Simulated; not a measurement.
# YSb4Ag2Cs2, r2SCAN: a self-consistent calculation at fixed positions

Program: an electronic-structure code (development build), plane waves with its own PAW datasets. The cell is a known structure type with other elements put in, then strained and with its atoms displaced. It was generated, and needn't be a real material.

## Input

Lengths are in Å, energies in eV and positions fractional. Keys for the starting density, mixing and convergence are left out.

```yaml
crystal:
  lattice:
    - [6.348616, -0.082294, 0.100254]
    - [3.270183, -7.388047, 0.291846]
    - [-0.100408, 0.207798, -6.3412]
  atoms:
    - { symbol: "Y", position: [0.990995, 0.997505, 0.000698] }
    - { symbol: Sb, position: [0.130318, 0.216938, 0.239378] }
    - { symbol: Sb, position: [0.856767, 0.796034, 0.245291] }
    - { symbol: Sb, position: [0.354176, 0.787825, 0.762346] }
    - { symbol: Sb, position: [0.654158, 0.209387, 0.760029] }
    - { symbol: Ag, position: [0.998518, 0.000336, 0.495694] }
    - { symbol: Ag, position: [0.503373, 0.993823, 0.004112] }
    - { symbol: Cs, position: [0.504283, 0.49603, 0.258438] }
    - { symbol: Cs, position: [0.997284, 0.49264, 0.738605] }
kpoints:
  mp_grid: { grid: [3, 3, 3], shift: [0.5, 0.0, 0.0] }
magnetization:
  spin_polarized: false
scf:
  occupations: { method: fermi_dirac }
  lower_state_search: "off"
hamiltonian:
  pseudopotentials: { kind: paw }
  xc: r2scan
basis:
  ecutwfc: 500
```

## Result

- Free energy: -56435.8430 eV per cell, -6270.6492 eV per atom (its zero depends on the PAW datasets)
- Energy extrapolated to zero smearing: -56435.7135 eV per cell
- Valence electrons: 127
- k-points at the start of the run: 14
- Spin: not polarised

Electrons near each atom are the smooth valence density's integral over a sphere (radii in Å: Y 1.40, Sb 1.40, Ag 1.40, Cs 1.40). The spheres may overlap, only waves up to 11 Å⁻¹ are summed, and the values aren't ionic charges.

| Atom | Electrons |
|---|---|
| Y 1 | 9.34 |
| Sb 2 | 13.21 |
| Sb 3 | 13.23 |
| Sb 4 | 13.24 |
| Sb 5 | 13.21 |
| Ag 6 | 18.19 |
| Ag 7 | 18.21 |
| Cs 8 | 6.71 |
| Cs 9 | 6.71 |

Long-wave Fourier components of the smooth valence density, as its integral over the cell times exp(-iG·r), in electrons:

| h k l | d, Å | Re | Im |
|---|---|---|---|
| 0 1 0 | 7.333 | 43.5 | 0.05 |
| 0 0 1 | 6.329 | 11.2 | -0.97 |
| 1 1 0 | 5.876 | 10.5 | -0.28 |
| 1 0 0 | 5.772 | 10.3 | 2.34 |
| 0 1 -1 | 4.953 | 9.60 | 1.46 |
| 0 1 1 | 4.644 | 8.99 | -0.40 |
| 1 1 -1 | 4.427 | -23.5 | -17.8 |
| 1 0 -1 | 4.269 | -23.7 | 18.2 |
| 1 0 1 | 4.260 | -23.1 | -17.8 |
| 1 1 1 | 4.194 | -22.0 | 16.9 |
| 1 2 0 | 3.919 | 6.21 | 0.86 |
| 1 -1 0 | 3.828 | 6.08 | 3.49 |
| 0 2 0 | 3.667 | 6.92 | 3.00 |
| 1 2 -1 | 3.443 | -21.7 | -43.8 |

This state isn't known to be the ground state.
